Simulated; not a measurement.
# K4Re4, PBE: a self-consistent calculation at fixed positions

Program: an electronic-structure code (development build), plane waves with its own PAW datasets. The cell is a crystal's, with a point defect. It was generated, and needn't be a real material.

## Input

Lengths are in Å, energies in eV and positions fractional. Keys for the starting density, mixing and convergence are left out.

```yaml
crystal:
  lattice:
    - [1.67817, 2.935574, -5.261582]
    - [-3.486794, 5.976116, 0.017203]
    - [1.906672, 3.09715, 5.43187]
  atoms:
    - { symbol: K, position: [0.032834, 0.984501, 0.024413] }
    - { symbol: K, position: [0.022216, 0.501795, 0.999603] }
    - { symbol: K, position: [0.515862, 0.011093, 0.52175] }
    - { symbol: Re, position: [0.525732, 0.509119, 0.507402], spin: 2.0 }
    - { symbol: Re, position: [0.388581, 0.217376, 0.871852], spin: -2.0 }
    - { symbol: K, position: [0.423789, 0.665476, 0.940162] }
    - { symbol: Re, position: [0.921313, 0.144163, 0.437919], spin: 2.0 }
    - { symbol: Re, position: [0.913109, 0.653076, 0.423824], spin: -2.0 }
kpoints:
  mp_grid: { grid: [4, 3, 4], shift: [0.5, 0.5, 0.5] }
magnetization:
  spin_polarized: true
scf:
  occupations: { method: fermi_dirac }
hamiltonian:
  pseudopotentials: { kind: paw }
  xc: pbe
basis:
  ecutwfc: 420
```

## Result

- Free energy: -49604.1153 eV per cell, -6200.5144 eV per atom (its zero depends on the PAW datasets)
- Energy extrapolated to zero smearing: -49603.9396 eV per cell
- Valence electrons: 96
- k-points at the start of the run: 24
- Spin: collinear
- Total spin moment of the cell: about 0.8 μB

Electrons near each atom are the smooth valence density's integral over a sphere (radii in Å: K 1.40, Re 1.40). The spheres may overlap, only waves up to 11 Å⁻¹ are summed, and the values aren't ionic charges. The spin moments are the program's own, from other spheres that don't overlap.

| Atom | Electrons | Spin moment, μB |
|---|---|---|
| K 1 | 7.92 | 0.00 |
| K 2 | 7.93 | -0.01 |
| K 3 | 7.94 | 0.01 |
| Re 4 | 13.10 | 2.17 |
| Re 5 | 13.09 | -2.36 |
| K 6 | 7.93 | 0.00 |
| Re 7 | 13.06 | 2.52 |
| Re 8 | 13.05 | -1.68 |

Long-wave Fourier components of the smooth valence density, as its integral over the cell times exp(-iG·r), in electrons:

| h k l | d, Å | Re | Im |
|---|---|---|---|
| 0 1 0 | 6.049 | -5.98 | -4.64 |
| 0 0 1 | 5.441 | -12.3 | 1.63 |
| 1 0 -1 | 5.341 | -10.2 | -4.13 |
| 0 1 1 | 5.301 | 10.1 | -1.93 |
| 1 0 0 | 5.201 | 0.36 | 1.20 |
| 1 1 0 | 5.166 | 1.40 | 2.62 |
| 1 1 -1 | 4.047 | -2.15 | 7.65 |
| 1 -1 -1 | 3.962 | -5.05 | -2.96 |
| 1 1 1 | 3.505 | -7.56 | -1.48 |
| 0 1 -1 | 3.398 | -4.03 | -1.39 |
| 1 -1 0 | 3.312 | 8.74 | -4.21 |
| 0 2 1 | 3.296 | -9.37 | 7.01 |
| 1 2 0 | 3.286 | 5.16 | -1.18 |
| 1 0 -2 | 3.152 | 2.34 | 1.97 |

This state isn't known to be the ground state.
